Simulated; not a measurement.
# Sb4V2O10, PBEsol: a self-consistent calculation at fixed positions

Program: an electronic-structure code (development build), plane waves with its own PAW datasets. The cell is strained, with displaced atoms. It was generated, and needn't be a real material.

## Input

Lengths are in Å, energies in eV and positions fractional. Keys for the starting density, mixing and convergence are left out.

```yaml
crystal:
  lattice:
    - [8.90821881, 2.35965597, 0.00506294]
    - [8.91758075, -2.39479745, 0.03228028]
    - [0.47784972, 0.03014547, -5.46333917]
  atoms:
    - { symbol: Sb, position: [0.89127435, 0.42007039, 0.85528442] }
    - { symbol: Sb, position: [0.57236475, 0.10610662, 0.65357985] }
    - { symbol: Sb, position: [0.11350949, 0.5604526, 0.15024523] }
    - { symbol: Sb, position: [0.43480142, 0.89116145, 0.35995339] }
    - { symbol: V, position: [0.39864816, 0.60912557, 0.76073854] }
    - { symbol: V, position: [0.64519761, 0.36745965, 0.25044399] }
    - { symbol: O, position: [0.02876343, 0.97283625, 0.75934724] }
    - { symbol: O, position: [0.95243439, 0.05221272, 0.2607571] }
    - { symbol: O, position: [0.57112869, 0.57713888, 0.96092517] }
    - { symbol: O, position: [0.40796709, 0.44477522, 0.53187525] }
    - { symbol: O, position: [0.4219414, 0.43750118, 0.02362997] }
    - { symbol: O, position: [0.57835203, 0.56095547, 0.46688239] }
    - { symbol: O, position: [0.61430814, 0.79736637, 0.63382088] }
    - { symbol: O, position: [0.19733407, 0.38859363, 0.85856966] }
    - { symbol: O, position: [0.3850567, 0.20933061, 0.34642928] }
    - { symbol: O, position: [0.81540354, 0.59919135, 0.15776839] }
kpoints:
  mp_grid: { grid: [4, 4, 4], shift: [0.0, 0.0, 0.0] }
magnetization:
  spin_polarized: false
scf:
  occupations: { method: cold, width: 0.0717 }
  lower_state_search: "off"
hamiltonian:
  pseudopotentials: { kind: paw }
  xc: pbesol
basis:
  ecutwfc: 420
```

## Result

- Free energy: -37011.1922 eV per cell, -2313.1995 eV per atom (its zero depends on the PAW datasets)
- Energy extrapolated to zero smearing: -37011.1930 eV per cell
- Valence electrons: 146
- k-points at the start of the run: 36
- Spin: not polarised

Electrons near each atom are the smooth valence density's integral over a sphere (radii in Å: Sb 1.40, V 1.40, O 0.95). The spheres may overlap, only waves up to 11 Å⁻¹ are summed, and the values aren't ionic charges.

| Atom | Electrons |
|---|---|
| Sb 1 | 13.34 |
| Sb 2 | 13.21 |
| Sb 3 | 13.51 |
| Sb 4 | 13.45 |
| V 5 | 13.64 |
| V 6 | 14.47 |
| O 7 | 5.55 |
| O 8 | 5.88 |
| O 9 | 5.86 |
| O 10 | 5.69 |
| O 11 | 5.74 |
| O 12 | 5.79 |
| O 13 | 5.75 |
| O 14 | 5.73 |
| O 15 | 5.74 |
| O 16 | 5.68 |

Long-wave Fourier components of the smooth valence density, as its integral over the cell times exp(-iG·r), in electrons:

| h k l | d, Å | Re | Im |
|---|---|---|---|
| 1 1 0 | 8.880 | 6.62 | -1.87 |
| 0 0 1 | 5.464 | 0.25 | 0.07 |
| 1 1 1 | 4.841 | 1.13 | 1.87 |
| 0 1 0 | 4.598 | -32.4 | -2.75 |
| 1 0 0 | 4.587 | -30.1 | 2.01 |
| 1 1 -1 | 4.487 | 1.18 | -1.37 |
| 2 2 0 | 4.440 | 7.08 | -4.10 |
| 1 2 0 | 3.716 | 7.18 | -0.79 |
| 2 1 0 | 3.698 | 10.7 | 2.83 |
| 2 2 1 | 3.599 | -0.19 | -3.55 |
| 1 0 1 | 3.572 | 26.4 | -3.45 |
| 0 1 1 | 3.537 | -27.3 | -0.82 |
| 0 1 -1 | 3.499 | -24.9 | -1.86 |
| 1 0 -1 | 3.457 | 24.4 | 1.21 |

This state isn't known to be the ground state.
